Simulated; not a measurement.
# Te6Ta3, a composed functional: a self-consistent calculation at fixed positions

Program: an electronic-structure code (development build), plane waves with its own PAW datasets. The cell is a slab in vacuum. It was generated, and needn't be a real material.

## Input

Lengths are in Å, energies in eV and positions fractional. Keys for the starting density, mixing and convergence are left out.

```yaml
crystal:
  lattice:
    - [14.239627, 0.0, 0.0]
    - [-0.391134, -3.563549, 0.0]
    - [0.0, 0.0, 12.566396]
  atoms:
    - { symbol: Te, position: [0.435762, 0.940762, 0.118415] }
    - { symbol: Te, position: [0.067987, 0.783686, 0.360384] }
    - { symbol: Ta, position: [0.79468, 0.636114, 0.080888] }
    - { symbol: Ta, position: [0.313107, 0.349618, 0.019535] }
    - { symbol: Te, position: [0.873758, 0.184484, 0.233281] }
    - { symbol: Te, position: [0.641924, 0.539982, 0.251023] }
    - { symbol: Ta, position: [0.252125, 0.830592, 0.249394] }
    - { symbol: Te, position: [0.365889, 0.481746, 0.360233] }
    - { symbol: Te, position: [0.147973, 0.279943, 0.128133] }
kpoints:
  mp_grid: { grid: [2, 5, 1], shift: [0.0, 0.0, 0.0] }
magnetization:
  spin_polarized: false
scf:
  occupations: { method: fermi_dirac }
  lower_state_search: "off"
hamiltonian:
  pseudopotentials: { kind: paw }
  xc: { exchange: r2scan, correlation: pbesol }
basis:
  ecutwfc: 500
```

## Result

- Free energy: -71888.2701 eV per cell, -7987.5856 eV per atom (its zero depends on the PAW datasets)
- Energy extrapolated to zero smearing: -71888.1454 eV per cell
- Valence electrons: 135
- k-points at the start of the run: 6
- Spin: not polarised

Electrons near each atom are the smooth valence density's integral over a sphere (radii in Å: Te 1.40, Ta 1.40). The spheres may overlap, only waves up to 11 Å⁻¹ are summed, and the values aren't ionic charges.

| Atom | Electrons |
|---|---|
| Te 1 | 14.14 |
| Te 2 | 13.96 |
| Ta 3 | 10.73 |
| Ta 4 | 10.93 |
| Te 5 | 14.03 |
| Te 6 | 13.92 |
| Ta 7 | 11.03 |
| Te 8 | 14.17 |
| Te 9 | 14.26 |

Long-wave Fourier components of the smooth valence density, as the integral over the cell of the density times exp(-iG·r), in electrons:

| h k l | d, Å | Re | Im |
|---|---|---|---|
| 1 0 0 | 14.155 | -1.56 | -25.5 |
| 0 0 1 | 12.566 | 26.8 | -96.1 |
| 1 0 1 | 9.397 | -18.3 | -3.31 |
| 1 0 -1 | 9.397 | 4.55 | 0.37 |
| 2 0 0 | 7.077 | -18.2 | 14.5 |
| 0 0 2 | 6.283 | -26.7 | -15.3 |
| 2 0 1 | 6.167 | -11.8 | 20.1 |
| 2 0 -1 | 6.167 | -19.9 | 0.36 |
| 1 0 2 | 5.743 | 2.31 | -6.84 |
| 1 0 -2 | 5.743 | -12.2 | -15.0 |
| 3 0 0 | 4.718 | 1.91 | -14.3 |
| 2 0 2 | 4.699 | 4.26 | 19.8 |
| 2 0 -2 | 4.699 | -1.64 | -0.64 |
| 3 0 1 | 4.417 | -22.8 | 0.20 |

This state isn't known to be the ground state.
